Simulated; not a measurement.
# Ag2S4Ir2, B3LYP5: a self-consistent calculation at fixed positions

Program: an electronic-structure code (development build), plane waves with its own PAW datasets. The cell is a known structure type with other elements put in, at an estimated volume. It was generated, and needn't be a real material.

## Input

Lengths are in Å, energies in eV and positions fractional. Keys for the starting density, mixing and convergence are left out.

```yaml
crystal:
  lattice:
    - [0.0, 5.635304, 0.0]
    - [5.635304, 0.0, 0.0]
    - [2.817652, 2.817652, -5.085587]
  atoms:
    - { symbol: Ag, position: [0.0, 0.0, 0.0] }
    - { symbol: Ag, position: [0.75, 0.25, 0.5] }
    - { symbol: S, position: [0.375, 0.395, 0.75] }
    - { symbol: S, position: [0.605, 0.125, 0.25] }
    - { symbol: S, position: [0.875, 0.855, 0.75] }
    - { symbol: S, position: [0.145, 0.625, 0.25] }
    - { symbol: Ir, position: [0.5, 0.5, 0.0] }
    - { symbol: Ir, position: [0.25, 0.75, 0.5] }
kpoints:
  mp_grid: { grid: [2, 2, 2], shift: [0, 0, 0] }
magnetization:
  spin_polarized: false
scf:
  occupations: { method: gaussian, width: 0.0358 }
hamiltonian:
  pseudopotentials: { kind: paw }
  xc: b3lyp5
basis:
  ecutwfc: 420
```

## Result

The hybrid ran on the mesh above. Its free energy and density were then corrected to a 4×4×4 mesh, by adding the change that a BLYP run showed between the two meshes.

- Free energy: -42697.2184 eV per cell, -5337.1523 eV per atom (its zero depends on the PAW datasets)
- Valence electrons: 96
- k-points at the start of the run: 4
- Spin: not polarised

Electrons near each atom are the smooth valence density's integral over a sphere (radii in Å: Ag 1.40, S 1.32, Ir 1.40). The spheres may overlap, only waves up to 11 Å⁻¹ are summed, and the values aren't ionic charges.

| Atom | Electrons |
|---|---|
| Ag 1 | 18.25 |
| Ag 2 | 18.25 |
| S 3 | 5.62 |
| S 4 | 5.62 |
| S 5 | 5.62 |
| S 6 | 5.62 |
| Ir 7 | 16.11 |
| Ir 8 | 16.11 |

Long-wave Fourier components of the smooth valence density, as its integral over the cell times exp(-iG·r), in electrons:

| h k l | d, Å | Re | Im |
|---|---|---|---|
| 0 1 0 | 4.929 | 1.63 | -1.63 |
| 0 1 1 | 4.929 | 1.63 | 1.63 |
| 1 0 0 | 4.929 | 1.63 | 1.63 |
| 1 0 1 | 4.929 | 1.63 | -1.63 |
| 1 1 0 | 3.137 | 46.7 | 11.1 |
| 1 1 2 | 3.137 | 46.7 | -11.1 |
| 1 -1 1 | 3.137 | 46.7 | 11.1 |
| 1 -1 -1 | 3.137 | 46.7 | -11.1 |
| 0 1 2 | 2.905 | 3.26 | -3.26 |
| 0 1 -1 | 2.905 | 3.26 | 3.26 |
| 1 0 2 | 2.905 | 3.26 | 3.26 |
| 1 0 -1 | 2.905 | 3.26 | -3.26 |
| 0 2 1 | 2.818 | 33.7 | 0.00 |
| 2 0 1 | 2.818 | 33.7 | 0.00 |

This state isn't known to be the ground state.
